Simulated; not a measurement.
# Sb2Cd2Br2S4, HSE06: a self-consistent calculation at fixed positions

Program: an electronic-structure code (development build), plane waves with its own PAW datasets. The cell is strained, with displaced atoms. It was generated, and needn't be a real material.

## Input

Lengths are in Å, energies in eV and positions fractional. Keys for the starting density, mixing and convergence are left out.

```yaml
crystal:
  lattice:
    - [-0.01403, 4.012626, 0.032865]
    - [6.326515, -2.029401, 0.117549]
    - [-0.017229, -0.081422, -9.24329]
  atoms:
    - { symbol: Sb, position: [0.240883, 0.570734, 0.310793] }
    - { symbol: Sb, position: [0.76224, 0.437092, 0.700266] }
    - { symbol: Cd, position: [0.97596, 0.982313, 0.986756] }
    - { symbol: Cd, position: [0.982663, 0.992769, 0.521279] }
    - { symbol: Br, position: [0.356605, 0.758225, 0.916144] }
    - { symbol: Br, position: [0.602063, 0.280304, 0.077045] }
    - { symbol: S, position: [0.40143, 0.705646, 0.548743] }
    - { symbol: S, position: [0.563738, 0.287687, 0.46064] }
    - { symbol: S, position: [0.924173, 0.840296, 0.256352] }
    - { symbol: S, position: [0.059865, 0.174139, 0.758801] }
kpoints:
  mp_grid: { grid: [3, 2, 1], shift: [0, 0, 0] }
magnetization:
  spin_polarized: false
scf:
  occupations: { method: methfessel_paxton, width: 0.083 }
hamiltonian:
  pseudopotentials: { kind: paw }
  xc: hse06
basis:
  ecutwfc: 420
```

## Result

The hybrid ran on the mesh above. Its free energy and density were then corrected to a 5×3×2 mesh, by adding the change that a PBE run showed between the two meshes.

- Free energy: -38678.1744 eV per cell, -3867.8174 eV per atom (its zero depends on the PAW datasets)
- Valence electrons: 108
- k-points at the start of the run: 4
- Spin: not polarised

Electrons near each atom are the smooth valence density's integral over a sphere (radii in Å: Sb 1.40, Cd 1.40, Br 1.40, S 1.32). The spheres may overlap, only waves up to 11 Å⁻¹ are summed, and the values aren't ionic charges.

| Atom | Electrons |
|---|---|
| Sb 1 | 12.91 |
| Sb 2 | 12.91 |
| Cd 3 | 18.79 |
| Cd 4 | 18.74 |
| Br 5 | 6.22 |
| Br 6 | 6.11 |
| S 7 | 5.44 |
| S 8 | 5.36 |
| S 9 | 5.32 |
| S 10 | 5.45 |

Long-wave Fourier components of the smooth valence density, as the integral over the cell of the density times exp(-iG·r), in electrons:

| h k l | d, Å | Re | Im |
|---|---|---|---|
| 0 0 1 | 9.240 | -8.64 | 4.92 |
| 0 1 0 | 6.319 | 13.9 | 3.11 |
| 0 1 -1 | 5.273 | -0.33 | -3.06 |
| 0 1 1 | 5.161 | 18.3 | 3.61 |
| 0 0 2 | 4.620 | 18.7 | 0.15 |
| 1 -1 0 | 3.832 | 19.9 | 0.51 |
| 1 0 0 | 3.816 | 26.2 | 2.87 |
| 0 1 -2 | 3.771 | 47.1 | 3.03 |
| 0 1 2 | 3.689 | 29.9 | 0.89 |
| 1 0 -1 | 3.556 | 13.3 | -2.49 |
| 1 -1 -1 | 3.552 | -7.22 | -3.61 |
| 1 -1 1 | 3.528 | 8.72 | 0.39 |
| 1 0 1 | 3.498 | -12.2 | 4.81 |
| 0 2 0 | 3.160 | 25.7 | 5.28 |

This state isn't known to be the ground state.
